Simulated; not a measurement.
# S8Ti2In4, PBE +U: a self-consistent calculation at fixed positions

Program: an electronic-structure code (development build), plane waves with its own PAW datasets. The cell is a known structure type with other elements put in, at an estimated volume. It was generated, and needn't be a real material.

## Input

Lengths are in Å, energies in eV and positions fractional. Keys for the starting density, mixing and convergence are left out.

```yaml
crystal:
  lattice:
    - [1.90307851, 3.29622947, 0.0]
    - [-3.80615504, 4.39497263, 12.21264899]
    - [1.90307851, 1.09874316, 12.21264899]
  atoms:
    - { symbol: S, position: [0.3115, 0.2295, 0.1475] }
    - { symbol: S, position: [0.8115, 0.7295, 0.6475] }
    - { symbol: S, position: [0.059, 0.647, 0.235] }
    - { symbol: S, position: [0.559, 0.147, 0.735] }
    - { symbol: S, position: [0.192, 0.936, 0.68] }
    - { symbol: S, position: [0.692, 0.436, 0.18] }
    - { symbol: S, position: [0.44, 0.52, 0.6] }
    - { symbol: S, position: [0.94, 0.02, 0.1] }
    - { symbol: Ti, position: [0.406, 0.198, 0.99], spin: 0.7 }
    - { symbol: Ti, position: [0.906, 0.698, 0.49], spin: 0.7 }
    - { symbol: In, position: [0.251, 0.583, 0.915] }
    - { symbol: In, position: [0.751, 0.083, 0.415] }
    - { symbol: In, position: [0.0945, 0.9685, 0.8425] }
    - { symbol: In, position: [0.5945, 0.4685, 0.3425] }
  symmetry: { detect: false, time_reversal: true }
kpoints:
  mp_grid: { grid: [5, 3, 3], shift: [0.0, 0.0, 0.0] }
magnetization:
  spin_polarized: true
scf:
  occupations: { method: fermi_dirac }
hamiltonian:
  pseudopotentials: { kind: paw }
  xc: pbe
  hubbard:
    projectors: all-electron-ortho-atomic
    sites: [{ species: Ti, l: d, u_eff: 4.7 }, { species: S, l: p, u_eff: 0.0 }]
    v: [{ species: [Ti, S], l: [d, p], v: 0.42, r_cut: 2.77 }]
basis:
  ecutwfc: 420
```

## Result

- Free energy: -34609.3458 eV per cell, -2472.0961 eV per atom (its zero depends on the PAW datasets)
- Energy extrapolated to zero smearing: -34609.2953 eV per cell
- Valence electrons: 124
- k-points at the start of the run: 23
- Spin: collinear
- Total spin moment of the cell: about 3.0 μB

Electrons near each atom are the smooth valence density's integral over a sphere (radii in Å: S 1.32, Ti 1.40, In 1.40). The spheres may overlap, only waves up to 11 Å⁻¹ are summed, and the values aren't ionic charges. The spin moments are the program's own, from other spheres that don't overlap.

| Atom | Electrons | Spin moment, μB |
|---|---|---|
| S 1 | 5.45 | -0.01 |
| S 2 | 5.44 | -0.01 |
| S 3 | 5.53 | 0.00 |
| S 4 | 5.53 | 0.00 |
| S 5 | 5.44 | 0.01 |
| S 6 | 5.44 | 0.00 |
| S 7 | 5.58 | -0.04 |
| S 8 | 5.58 | -0.04 |
| Ti 9 | 11.00 | 0.94 |
| Ti 10 | 11.12 | 1.32 |
| In 11 | 11.44 | 0.01 |
| In 12 | 11.45 | 0.01 |
| In 13 | 11.78 | 0.00 |
| In 14 | 11.78 | 0.00 |

Long-wave Fourier components of the smooth valence density, as its integral over the cell times exp(-iG·r), in electrons:

| h k l | d, Å | Re | Im |
|---|---|---|---|
| 0 1 1 | 12.213 | -6.79 | 0.84 |
| 0 1 0 | 6.566 | -0.05 | 0.08 |
| 0 2 2 | 6.106 | -5.55 | 1.17 |
| 0 0 1 | 6.012 | -0.10 | 0.04 |
| 0 2 1 | 5.578 | 0.04 | 0.07 |
| 0 1 2 | 4.686 | -0.01 | 0.08 |
| 0 3 2 | 4.284 | 0.09 | -0.03 |
| 0 3 3 | 4.071 | -51.5 | -0.86 |
| 1 1 1 | 3.761 | 0.06 | -0.06 |
| 1 0 0 | 3.761 | 0.07 | 0.07 |
| 0 2 3 | 3.608 | 0.02 | 0.06 |
| 1 2 2 | 3.448 | -0.03 | -0.05 |
| 1 -1 -1 | 3.448 | -0.04 | 0.10 |
| 0 4 3 | 3.329 | 0.00 | -0.14 |

This state isn't known to be the ground state.
